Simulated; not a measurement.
# Sr2NBr, PBE: a self-consistent calculation at fixed positions

Program: an electronic-structure code (development build), plane waves with its own PAW datasets. The cell is strained, with displaced atoms. It was generated, and needn't be a real material.

## Input

Lengths are in Å, energies in eV and positions fractional. Keys for the starting density, mixing and convergence are left out.

```yaml
crystal:
  lattice:
    - [4.075416, 0.003346, 0.025588]
    - [-2.03481, 3.461073, -0.039661]
    - [0.045434, -2.365921, 7.423626]
  atoms:
    - { symbol: Sr, position: [0.23811, 0.441757, 0.675664] }
    - { symbol: Sr, position: [0.785847, 0.5888, 0.312108] }
    - { symbol: "N", position: [0.525392, 0.045759, 0.480987] }
    - { symbol: Br, position: [0.931043, 0.940293, 0.994662] }
kpoints:
  mp_grid: { grid: [5, 6, 3], shift: [0.5, 0.0, 0.5] }
magnetization:
  spin_polarized: false
scf:
  occupations: { method: fermi_dirac }
  lower_state_search: "off"
hamiltonian:
  pseudopotentials: { kind: paw }
  xc: pbe
basis:
  ecutwfc: 420
```

## Result

- Free energy: -10260.5948 eV per cell, -2565.1487 eV per atom (its zero depends on the PAW datasets)
- Energy extrapolated to zero smearing: -10260.5947 eV per cell
- Valence electrons: 32
- k-points at the start of the run: 46
- Spin: not polarised

Electrons near each atom are the smooth valence density's integral over a sphere (radii in Å: Sr 1.40, N 1.02, Br 1.40). The spheres may overlap, only waves up to 11 Å⁻¹ are summed, and the values aren't ionic charges.

| Atom | Electrons |
|---|---|
| Sr 1 | 8.07 |
| Sr 2 | 8.10 |
| N 3 | 4.63 |
| Br 4 | 6.13 |

Long-wave Fourier components of the smooth valence density, as the integral over the cell of the density times exp(-iG·r), in electrons:

| h k l | d, Å | Re | Im |
|---|---|---|---|
| 0 0 1 | 7.405 | -5.91 | -0.68 |
| 0 0 2 | 3.702 | 0.55 | 0.69 |
| 1 0 0 | 3.473 | 0.95 | 2.09 |
| 1 -1 0 | 3.456 | 2.94 | -0.25 |
| 0 1 -1 | 3.429 | -0.65 | 2.87 |
| 1 -1 1 | 3.365 | -3.17 | 0.66 |
| 1 0 -1 | 3.348 | -3.09 | 1.44 |
| 0 1 0 | 3.291 | -2.39 | 1.06 |
| 1 0 1 | 2.974 | 13.8 | 0.84 |
| 0 1 -2 | 2.959 | 14.1 | -2.39 |
| 1 -1 -1 | 2.942 | 13.0 | 0.00 |
| 1 -1 2 | 2.779 | 3.77 | -0.41 |
| 1 0 -2 | 2.752 | 4.65 | 1.26 |
| 0 1 1 | 2.711 | 5.39 | 1.08 |

This state isn't known to be the ground state.
